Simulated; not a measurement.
# Ag2Ga2Se4, PBE: a self-consistent calculation at fixed positions

Program: an electronic-structure code (development build), plane waves with its own PAW datasets. The cell is strained, with displaced atoms. It was generated, and needn't be a real material.

## Input

Lengths are in Å, energies in eV and positions fractional. Keys for the starting density, mixing and convergence are left out.

```yaml
crystal:
  lattice:
    - [0.018151, 5.987138, 0.093168]
    - [6.070489, 0.018151, 0.026912]
    - [3.019881, 2.918038, -5.471427]
  atoms:
    - { symbol: Ag, position: [0.977721, 0.977583, 0.996624] }
    - { symbol: Ag, position: [0.784895, 0.235071, 0.451177] }
    - { symbol: Ga, position: [0.507376, 0.472321, 0.991935] }
    - { symbol: Ga, position: [0.203623, 0.736426, 0.526274] }
    - { symbol: Se, position: [0.381976, 0.374306, 0.768237] }
    - { symbol: Se, position: [0.580608, 0.109983, 0.247072] }
    - { symbol: Se, position: [0.900745, 0.863022, 0.720374] }
    - { symbol: Se, position: [0.124696, 0.667528, 0.232421] }
kpoints:
  mp_grid: { grid: [4, 4, 3], shift: [0.0, 0.0, 0.5] }
magnetization:
  spin_polarized: false
scf:
  occupations: { method: cold, width: 0.0135 }
  lower_state_search: "off"
hamiltonian:
  pseudopotentials: { kind: paw }
  xc: pbe
basis:
  ecutwfc: 420
```

## Result

- Free energy: -44625.4312 eV per cell, -5578.1789 eV per atom (its zero depends on the PAW datasets)
- Energy extrapolated to zero smearing: -44625.4312 eV per cell
- Valence electrons: 128
- k-points at the start of the run: 26
- Spin: not polarised

Electrons near each atom are the smooth valence density's integral over a sphere (radii in Å: Ag 1.40, Ga 1.40, Se 1.40). The spheres may overlap, only waves up to 11 Å⁻¹ are summed, and the values aren't ionic charges.

| Atom | Electrons |
|---|---|
| Ag 1 | 18.21 |
| Ag 2 | 18.06 |
| Ga 3 | 12.08 |
| Ga 4 | 12.24 |
| Se 5 | 15.08 |
| Se 6 | 15.15 |
| Se 7 | 15.31 |
| Se 8 | 15.11 |

Long-wave Fourier components of the smooth valence density, as the integral over the cell of the density times exp(-iG·r), in electrons:

| h k l | d, Å | Re | Im |
|---|---|---|---|
| 0 0 1 | 5.529 | 1.71 | -2.53 |
| 0 1 0 | 5.341 | 8.93 | -0.95 |
| 1 0 0 | 5.333 | 10.6 | 3.76 |
| 0 1 1 | 5.302 | -2.74 | -2.48 |
| 1 0 1 | 5.197 | 0.98 | -3.00 |
| 1 1 1 | 4.274 | -1.34 | 5.12 |
| 1 -1 0 | 4.250 | 1.01 | -9.27 |
| 1 1 0 | 3.429 | 45.7 | 52.7 |
| 1 -1 -1 | 3.395 | 42.7 | -52.9 |
| 1 -1 1 | 3.344 | 41.9 | 44.3 |
| 1 1 2 | 3.337 | 47.8 | -31.3 |
| 1 0 -1 | 3.183 | -7.50 | -6.19 |
| 0 1 -1 | 3.163 | 4.18 | 6.53 |
| 0 1 2 | 3.139 | 19.1 | -7.27 |

This state isn't known to be the ground state.
